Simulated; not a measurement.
# Au3K3Nd3, PBE: a self-consistent calculation at fixed positions

Program: an electronic-structure code (development build), plane waves with its own PAW datasets. The cell is a known structure type with other elements put in, then strained and with its atoms displaced. It was generated, and needn't be a real material.

## Input

Lengths are in Å, energies in eV and positions fractional. Keys for the starting density, mixing and convergence are left out.

```yaml
crystal:
  lattice:
    - [8.181707, -0.05429, -0.052291]
    - [-4.13787, 7.378736, -0.034106]
    - [-0.028738, -0.038235, 4.669755]
  atoms:
    - { symbol: Au, position: [0.33111, 0.647337, 0.464275] }
    - { symbol: Au, position: [0.679181, 0.326914, 0.508101] }
    - { symbol: K, position: [0.232553, 0.014075, 0.506359] }
    - { symbol: K, position: [0.771324, 0.782963, 0.531846] }
    - { symbol: K, position: [0.960493, 0.198965, 0.486358] }
    - { symbol: Au, position: [0.00778, 0.990124, 0.980156] }
    - { symbol: Nd, position: [0.591911, 0.9637, 0.995132] }
    - { symbol: Nd, position: [0.404821, 0.412993, 0.925415] }
    - { symbol: Nd, position: [0.028541, 0.583412, 0.99843] }
kpoints:
  mp_grid: { grid: [3, 3, 4], shift: [0.5, 0.0, 0.0] }
magnetization:
  spin_polarized: false
scf:
  occupations: { method: cold, width: 0.055 }
  lower_state_search: "off"
hamiltonian:
  pseudopotentials: { kind: paw }
  xc: pbe
basis:
  ecutwfc: 420
```

## Result

- Free energy: -66047.4619 eV per cell, -7338.6069 eV per atom (its zero depends on the PAW datasets)
- Energy extrapolated to zero smearing: -66047.4497 eV per cell
- Valence electrons: 126
- k-points at the start of the run: 19
- Spin: not polarised

Electrons near each atom are the smooth valence density's integral over a sphere (radii in Å: Au 1.40, K 1.40, Nd 1.40). The spheres may overlap, only waves up to 11 Å⁻¹ are summed, and the values aren't ionic charges.

| Atom | Electrons |
|---|---|
| Au 1 | 17.79 |
| Au 2 | 17.75 |
| K 3 | 7.97 |
| K 4 | 8.00 |
| K 5 | 7.98 |
| Au 6 | 17.90 |
| Nd 7 | 11.46 |
| Nd 8 | 11.44 |
| Nd 9 | 11.43 |

Long-wave Fourier components of the smooth valence density, as its integral over the cell times exp(-iG·r), in electrons:

| h k l | d, Å | Re | Im |
|---|---|---|---|
| 0 1 0 | 7.350 | 1.85 | 1.61 |
| 1 -1 0 | 7.189 | 2.21 | 5.99 |
| 1 0 0 | 7.109 | 2.82 | -0.77 |
| 0 0 1 | 4.669 | -6.98 | 5.11 |
| 1 -2 0 | 4.228 | 34.5 | 0.89 |
| 1 1 0 | 4.180 | 30.0 | 9.09 |
| 2 -1 0 | 4.090 | 22.4 | -11.5 |
| 0 1 -1 | 3.971 | 10.9 | 4.61 |
| 1 0 -1 | 3.937 | 16.7 | -3.31 |
| 1 -1 -1 | 3.921 | 10.3 | -7.08 |
| 0 1 1 | 3.912 | 17.5 | 5.65 |
| 1 -1 1 | 3.910 | 18.2 | 7.74 |
| 1 0 1 | 3.869 | 12.4 | -4.53 |
| 0 2 0 | 3.675 | 12.7 | 1.36 |

This state isn't known to be the ground state.
